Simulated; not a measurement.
# Sm3In3Hf3, PBE: a self-consistent calculation at fixed positions

Program: an electronic-structure code (development build), plane waves with its own PAW datasets. The cell is a known structure type with other elements put in, at an estimated volume. It was generated, and needn't be a real material.

## Input

Lengths are in Å, energies in eV and positions fractional. Keys for the starting density, mixing and convergence are left out.

```yaml
crystal:
  lattice:
    - [3.87424656, 6.71038933, 0.0]
    - [-3.87424656, 6.71038933, 0.0]
    - [0.0, 0.0, 4.78670164]
  atoms:
    - { symbol: Sm, position: [0.56823, 0.43177, 0.0], spin: 5.0 }
    - { symbol: Sm, position: [0.43177, 0.0, 0.0], spin: 5.0 }
    - { symbol: Sm, position: [0.0, 0.56823, 0.0], spin: 5.0 }
    - { symbol: In, position: [0.0, 0.0, 0.0] }
    - { symbol: Hf, position: [0.2428, 0.7572, 0.5] }
    - { symbol: Hf, position: [0.7572, 0.0, 0.5] }
    - { symbol: Hf, position: [0.0, 0.2428, 0.5] }
    - { symbol: In, position: [0.3333, 0.3334, 0.5] }
    - { symbol: In, position: [0.6667, 0.6666, 0.5] }
kpoints:
  mp_grid: { grid: [3, 3, 4], shift: [0.0, 0.0, 0.0] }
magnetization:
  spin_polarized: true
scf:
  occupations: { method: fermi_dirac, width: 0.0633 }
hamiltonian:
  pseudopotentials: { kind: paw }
  xc: pbe
basis:
  ecutwfc: 420
```

## Result

- Free energy: -88691.5930 eV per cell, -9854.6214 eV per atom (its zero depends on the PAW datasets)
- Energy extrapolated to zero smearing: -88691.4009 eV per cell
- Valence electrons: 165
- k-points at the start of the run: 19 (the crystal's symmetry wasn't imposed)
- Spin: collinear
- Total spin moment of the cell: about 20.7 μB

Electrons near each atom are the smooth valence density's integral over a sphere (radii in Å: Sm 1.40, In 1.40, Hf 1.40). The spheres may overlap, only waves up to 11 Å⁻¹ are summed, and the values aren't ionic charges. The spin moments are the program's own, from other spheres that don't overlap.

| Atom | Electrons | Spin moment, μB |
|---|---|---|
| Sm 1 | 13.72 | 5.76 |
| Sm 2 | 13.72 | 5.76 |
| Sm 3 | 13.72 | 5.76 |
| In 4 | 11.66 | -0.03 |
| Hf 5 | 23.82 | 0.39 |
| Hf 6 | 23.82 | 0.39 |
| Hf 7 | 23.82 | 0.39 |
| In 8 | 11.68 | -0.02 |
| In 9 | 11.68 | -0.02 |

Long-wave Fourier components of the smooth valence density, as its integral over the cell times exp(-iG·r), in electrons:

| h k l | d, Å | Re | Im |
|---|---|---|---|
| 0 1 0 | 6.710 | 14.4 | 0.00 |
| 1 0 0 | 6.710 | 14.5 | 0.00 |
| 1 1 0 | 6.710 | 14.5 | 0.00 |
| 0 0 1 | 4.787 | -39.1 | 0.00 |
| 0 1 1 | 3.897 | -12.2 | 0.00 |
| 0 1 -1 | 3.897 | -12.2 | 0.00 |
| 1 0 1 | 3.897 | -12.2 | 0.00 |
| 1 0 -1 | 3.897 | -12.2 | 0.00 |
| 1 1 1 | 3.897 | -12.2 | 0.00 |
| 1 1 -1 | 3.897 | -12.2 | 0.00 |
| 1 -1 0 | 3.874 | -2.88 | 21.0 |
| 1 2 0 | 3.874 | -2.88 | 21.0 |
| 2 1 0 | 3.874 | -2.88 | -21.0 |
| 0 2 0 | 3.355 | 3.91 | 0.00 |

This state isn't known to be the ground state. An open f shell has many self-consistent states, and a run often ends in a higher one.
